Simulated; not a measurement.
# PrAu, a composed functional: a self-consistent calculation at fixed positions

Program: an electronic-structure code (development build), plane waves with its own PAW datasets. The cell is a known structure type with other elements put in, at an estimated volume. It was generated, and needn't be a real material.

## Input

Lengths are in Å, energies in eV and positions fractional. Keys for the starting density, mixing and convergence are left out.

```yaml
crystal:
  lattice:
    - [3.778908, 0.0, 0.0]
    - [0.0, 3.778908, 0.0]
    - [0.0, 0.0, 3.778908]
  atoms:
    - { symbol: Pr, position: [0.5, 0.5, 0.5] }
    - { symbol: Au, position: [0.0, 0.0, 0.0] }
kpoints:
  mp_grid: { grid: [3, 3, 3], shift: [0, 0, 0] }
magnetization:
  spin_polarized: false
scf:
  occupations: { method: fermi_dirac, width: 0.0373 }
hamiltonian:
  pseudopotentials: { kind: paw }
  xc:
    exchange: pbe
    correlation: pbe
    exx: { coeff: 0.148, omega: 0.326 }
basis:
  ecutwfc: 420
```

## Result

The hybrid ran on the mesh above. Its free energy and density were then corrected to a 5×5×5 mesh, by adding the change that a PBE run showed between the two meshes.

- Free energy: -20087.1906 eV per cell, -10043.5953 eV per atom (its zero depends on the PAW datasets)
- Valence electrons: 32
- Spin: not polarised

Electrons near each atom are the smooth valence density's integral over a sphere (radii in Å: Pr 1.40, Au 1.40). The spheres may overlap, only waves up to 11 Å⁻¹ are summed, and the values aren't ionic charges.

| Atom | Electrons |
|---|---|
| Pr 1 | 10.32 |
| Au 2 | 17.84 |

Long-wave Fourier components of the smooth valence density, as its integral over the cell times exp(-iG·r), in electrons:

| h k l | d, Å | Re | Im |
|---|---|---|---|
| 0 0 1 | 3.779 | 6.64 | 0.00 |
| 0 1 0 | 3.779 | 6.64 | 0.00 |
| 1 0 0 | 3.779 | 6.64 | 0.00 |
| 0 1 1 | 2.672 | 15.1 | 0.00 |
| 0 1 -1 | 2.672 | 15.1 | 0.00 |
| 1 0 1 | 2.672 | 15.1 | 0.00 |
| 1 0 -1 | 2.672 | 15.1 | 0.00 |
| 1 1 0 | 2.672 | 15.1 | 0.00 |
| 1 -1 0 | 2.672 | 15.1 | 0.00 |
| 1 1 1 | 2.182 | 4.80 | 0.00 |
| 1 1 -1 | 2.182 | 4.85 | 0.00 |
| 1 -1 1 | 2.182 | 4.85 | 0.00 |
| 1 -1 -1 | 2.182 | 4.85 | 0.00 |
| 0 0 2 | 1.889 | 8.36 | 0.00 |

A later search on this cell and these settings reached a state 146 meV per atom lower, so the state above isn't the ground state.
